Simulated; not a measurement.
# F4Cu2Hg, r2SCAN: a self-consistent calculation at fixed positions

Program: an electronic-structure code (development build), plane waves with its own PAW datasets. The cell is a known structure type with other elements put in, at an estimated volume. It was generated, and needn't be a real material.

## Input

Lengths are in Å, energies in eV and positions fractional. Keys for the starting density, mixing and convergence are left out.

```yaml
crystal:
  lattice:
    - [0.0, 4.549381, 0.0]
    - [4.549381, 0.0, 0.0]
    - [2.274691, 2.274691, -4.571411]
  atoms:
    - { symbol: F, position: [0.4, 0.4, 0.74] }
    - { symbol: F, position: [0.6, 0.14, 0.26] }
    - { symbol: F, position: [0.86, 0.86, 0.74] }
    - { symbol: F, position: [0.14, 0.6, 0.26] }
    - { symbol: Cu, position: [0.75, 0.25, 0.5] }
    - { symbol: Cu, position: [0.25, 0.75, 0.5] }
    - { symbol: Hg, position: [0.0, 0.0, 0.0] }
kpoints:
  mp_grid: { grid: [5, 5, 4], shift: [0.0, 0.0, 0.0] }
magnetization:
  spin_polarized: false
scf:
  occupations: { method: methfessel_paxton, width: 0.0358 }
  lower_state_search: "off"
hamiltonian:
  pseudopotentials: { kind: paw }
  xc: r2scan
basis:
  ecutwfc: 500
```

## Result

- Free energy: -30324.9224 eV per cell, -4332.1318 eV per atom (its zero depends on the PAW datasets)
- Energy extrapolated to zero smearing: -30324.9219 eV per cell
- Valence electrons: 86
- k-points at the start of the run: 33
- Spin: not polarised

Electrons near each atom are the smooth valence density's integral over a sphere (radii in Å: F 0.96, Cu 1.40, Hg 1.40). The spheres may overlap, only waves up to 11 Å⁻¹ are summed, and the values aren't ionic charges.

| Atom | Electrons |
|---|---|
| F 1 | 6.77 |
| F 2 | 6.77 |
| F 3 | 6.77 |
| F 4 | 6.77 |
| Cu 5 | 18.92 |
| Cu 6 | 18.92 |
| Hg 7 | 18.72 |

Long-wave Fourier components of the smooth valence density, as its integral over the cell times exp(-iG·r), in electrons:

| h k l | d, Å | Re | Im |
|---|---|---|---|
| 0 0 1 | 4.571 | -18.9 | 0.00 |
| 0 1 0 | 4.073 | 13.0 | 0.00 |
| 0 1 1 | 4.073 | 13.0 | 0.00 |
| 1 0 0 | 4.073 | 13.0 | 0.00 |
| 1 0 1 | 4.073 | 13.0 | 0.00 |
| 1 -1 0 | 3.217 | -16.4 | 0.00 |
| 1 1 1 | 3.217 | -16.4 | 0.00 |
| 1 1 0 | 2.631 | 38.6 | 19.9 |
| 1 1 2 | 2.631 | 38.6 | -19.9 |
| 1 -1 1 | 2.631 | 38.6 | 19.9 |
| 1 -1 -1 | 2.631 | 38.6 | -19.9 |
| 0 1 2 | 2.532 | 12.6 | 0.00 |
| 1 0 2 | 2.532 | 12.6 | 0.00 |
| 0 1 -1 | 2.532 | 12.6 | 0.00 |

This state isn't known to be the ground state.
